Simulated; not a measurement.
# SnSe2, r2SCAN: a self-consistent calculation at fixed positions

Program: an electronic-structure code (development build), plane waves with its own PAW datasets. The cell is strained, with displaced atoms. It was generated, and needn't be a real material.

## Input

Lengths are in Å, energies in eV and positions fractional. Keys for the starting density, mixing and convergence are left out.

```yaml
crystal:
  lattice:
    - [1.903358, 3.215069, -0.068609]
    - [-1.848828, 3.183586, -0.081255]
    - [0.020364, -0.139332, 6.097964]
  atoms:
    - { symbol: Sn, position: [0.986778, 0.041925, 0.994641] }
    - { symbol: Se, position: [0.374125, 0.358477, 0.263933] }
    - { symbol: Se, position: [0.638529, 0.700635, 0.74408] }
kpoints:
  mp_grid: { grid: [6, 6, 3], shift: [0.0, 0.5, 0.5] }
magnetization:
  spin_polarized: false
scf:
  occupations: { method: fermi_dirac, width: 0.032 }
  lower_state_search: "off"
hamiltonian:
  pseudopotentials: { kind: paw }
  xc: r2scan
basis:
  ecutwfc: 500
```

## Result

- Free energy: -16995.9717 eV per cell, -5665.3239 eV per atom (its zero depends on the PAW datasets)
- Energy extrapolated to zero smearing: -16995.9717 eV per cell
- Valence electrons: 46
- k-points at the start of the run: 54
- Spin: not polarised

Electrons near each atom are the smooth valence density's integral over a sphere (radii in Å: Sn 1.40, Se 1.40). The spheres may overlap, only waves up to 11 Å⁻¹ are summed, and the values aren't ionic charges.

| Atom | Electrons |
|---|---|
| Sn 1 | 12.27 |
| Se 2 | 15.07 |
| Se 3 | 15.13 |

Long-wave Fourier components of the smooth valence density, as its integral over the cell times exp(-iG·r), in electrons:

| h k l | d, Å | Re | Im |
|---|---|---|---|
| 0 0 1 | 6.093 | 10.0 | 0.41 |
| 1 0 0 | 3.260 | -6.87 | 1.33 |
| 0 1 0 | 3.212 | -2.36 | -0.22 |
| 1 1 0 | 3.196 | 1.11 | 0.13 |
| 0 0 2 | 3.046 | -13.6 | 1.64 |
| 1 0 -1 | 2.895 | 24.4 | 0.14 |
| 1 1 -1 | 2.886 | -11.6 | 2.25 |
| 0 1 -1 | 2.876 | 26.4 | -5.36 |
| 1 0 1 | 2.854 | -7.02 | 1.86 |
| 0 1 1 | 2.807 | -9.89 | 1.96 |
| 1 1 1 | 2.778 | 26.8 | -6.05 |
| 1 1 -2 | 2.258 | 13.4 | -2.82 |
| 1 0 -2 | 2.245 | 16.2 | 0.20 |
| 0 1 -2 | 2.244 | 12.1 | -2.86 |

This state isn't known to be the ground state.
